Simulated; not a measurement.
# Ga2Co2, LDA: a self-consistent calculation at fixed positions

Program: an electronic-structure code (development build), plane waves with its own PAW datasets. The cell is a slab in vacuum. It was generated, and needn't be a real material.

## Input

Lengths are in Å, energies in eV and positions fractional. Keys for the starting density, mixing and convergence are left out.

```yaml
crystal:
  lattice:
    - [2.888867, 0.0, 0.0]
    - [0.00666, -4.063565, 0.0]
    - [0.0, 0.0, 19.1092302]
  atoms:
    - { symbol: Ga, position: [0.514192, 0.76147, 0.44481122] }
    - { symbol: Ga, position: [0.435129, 0.276973, 0.55518878] }
    - { symbol: Co, position: [0.986968, 0.223043, 0.44977351] }
    - { symbol: Co, position: [0.952675, 0.754471, 0.54553938] }
kpoints:
  mp_grid: { grid: [6, 5, 1], shift: [0.5, 0.0, 0.0] }
magnetization:
  spin_polarized: false
scf:
  occupations: { method: fermi_dirac, width: 0.0238 }
  lower_state_search: "off"
hamiltonian:
  pseudopotentials: { kind: paw }
  xc: lda
efield:
  axis: 3
  dipole_correction: true
basis:
  ecutwfc: 420
```

## Result

- Free energy: -17537.6048 eV per cell, -4384.4012 eV per atom (its zero depends on the PAW datasets)
- Energy extrapolated to zero smearing: -17537.5976 eV per cell
- Valence electrons: 60
- k-points at the start of the run: 15
- Spin: not polarised

Electrons near each atom are the smooth valence density's integral over a sphere (radii in Å: Ga 1.40, Co 1.39). The spheres may overlap, only waves up to 11 Å⁻¹ are summed, and the values aren't ionic charges.

| Atom | Electrons |
|---|---|
| Ga 1 | 12.33 |
| Ga 2 | 12.24 |
| Co 3 | 16.72 |
| Co 4 | 16.76 |

Long-wave Fourier components of the smooth valence density, as its integral over the cell times exp(-iG·r), in electrons:

| h k l | d, Å | Re | Im |
|---|---|---|---|
| 0 0 1 | 19.109 | -56.4 | -0.47 |
| 0 0 2 | 9.555 | 46.2 | 0.80 |
| 0 0 3 | 6.370 | -31.5 | -0.86 |
| 0 0 4 | 4.777 | 14.9 | 0.64 |
| 0 1 0 | 4.064 | 1.82 | 0.34 |
| 0 1 1 | 3.975 | -3.12 | -1.94 |
| 0 1 -1 | 3.975 | -0.35 | 1.05 |
| 0 0 5 | 3.822 | 1.27 | -0.15 |
| 0 1 2 | 3.739 | 4.30 | 3.47 |
| 0 1 -2 | 3.739 | -1.34 | -2.04 |
| 0 1 3 | 3.426 | -5.38 | -4.71 |
| 0 1 -3 | 3.426 | 3.19 | 2.52 |
| 0 0 6 | 3.185 | -15.0 | -0.52 |
| 0 1 4 | 3.095 | 6.33 | 5.45 |

This state isn't known to be the ground state.
